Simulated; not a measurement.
# Ba2S6Ta2, a composed functional: a self-consistent calculation at fixed positions

Program: an electronic-structure code (development build), plane waves with its own PAW datasets. The cell matches entry 4343774 of the Crystallography Open Database, at 1.024 times its volume per atom.

## Input

Lengths are in Å, energies in eV and positions fractional. Keys for the starting density, mixing and convergence are left out.

```yaml
crystal:
  lattice:
    - [6.900612, 0.0, 0.0]
    - [-3.450306, 5.976105, 0.0]
    - [0.0, 0.0, 5.789821]
  atoms:
    - { symbol: Ba, position: [0.3333, 0.6667, 0.75] }
    - { symbol: Ba, position: [0.6666, 0.3333, 0.25] }
    - { symbol: S, position: [0.1686, 0.3372, 0.25] }
    - { symbol: S, position: [0.8314, 0.1686, 0.75] }
    - { symbol: S, position: [0.6628, 0.8314, 0.25] }
    - { symbol: S, position: [0.8314, 0.6628, 0.75] }
    - { symbol: S, position: [0.1686, 0.8314, 0.25] }
    - { symbol: S, position: [0.3372, 0.1686, 0.75] }
    - { symbol: Ta, position: [0.0, 0.0, 0.0] }
    - { symbol: Ta, position: [0.0, 0.0, 0.5] }
kpoints:
  mp_grid: { grid: [2, 2, 2], shift: [0, 0, 0] }
magnetization:
  spin_polarized: false
scf:
  occupations: { method: gaussian, width: 0.1813 }
hamiltonian:
  pseudopotentials: { kind: paw }
  xc:
    exchange: hjs_pbesol
    correlation: pbesol
    exx: { coeff: 0.189, omega: 0.188 }
basis:
  ecutwfc: 420
```

## Result

The hybrid ran on the mesh above. Its free energy and density were then corrected to a 3×3×3 mesh, by adding the change that a PBEsol run showed between the two meshes.

- Free energy: -36781.6711 eV per cell, -3678.1671 eV per atom (its zero depends on the PAW datasets)
- Valence electrons: 82
- k-points at the start of the run: 6
- Spin: not polarised

Electrons near each atom are the smooth valence density's integral over a sphere (radii in Å: Ba 1.40, S 1.32, Ta 1.40). The spheres may overlap, only waves up to 11 Å⁻¹ are summed, and the values aren't ionic charges.

| Atom | Electrons |
|---|---|
| Ba 1 | 7.28 |
| Ba 2 | 7.28 |
| S 3 | 5.44 |
| S 4 | 5.44 |
| S 5 | 5.44 |
| S 6 | 5.44 |
| S 7 | 5.44 |
| S 8 | 5.44 |
| Ta 9 | 11.27 |
| Ta 10 | 11.27 |

Long-wave Fourier components of the smooth valence density, as its integral over the cell times exp(-iG·r), in electrons:

| h k l | d, Å | Re | Im |
|---|---|---|---|
| 1 0 0 | 5.976 | 18.6 | 0.00 |
| 1 -1 0 | 5.976 | 18.6 | 0.00 |
| 0 1 0 | 5.976 | 18.6 | 0.00 |
| 1 0 1 | 4.158 | 2.15 | 0.00 |
| 1 0 -1 | 4.158 | -2.15 | 0.00 |
| 1 -1 1 | 4.158 | -2.15 | 0.00 |
| 1 -1 -1 | 4.158 | 2.15 | 0.00 |
| 0 1 1 | 4.158 | -2.15 | 0.00 |
| 0 1 -1 | 4.158 | 2.15 | 0.00 |
| 2 -1 0 | 3.450 | 16.9 | 0.01 |
| 1 1 0 | 3.450 | 16.9 | 0.00 |
| 1 -2 0 | 3.450 | 16.9 | 0.00 |
| 2 0 0 | 2.988 | 1.72 | 0.00 |
| 2 -2 0 | 2.988 | 1.72 | 0.00 |

This state isn't known to be the ground state.
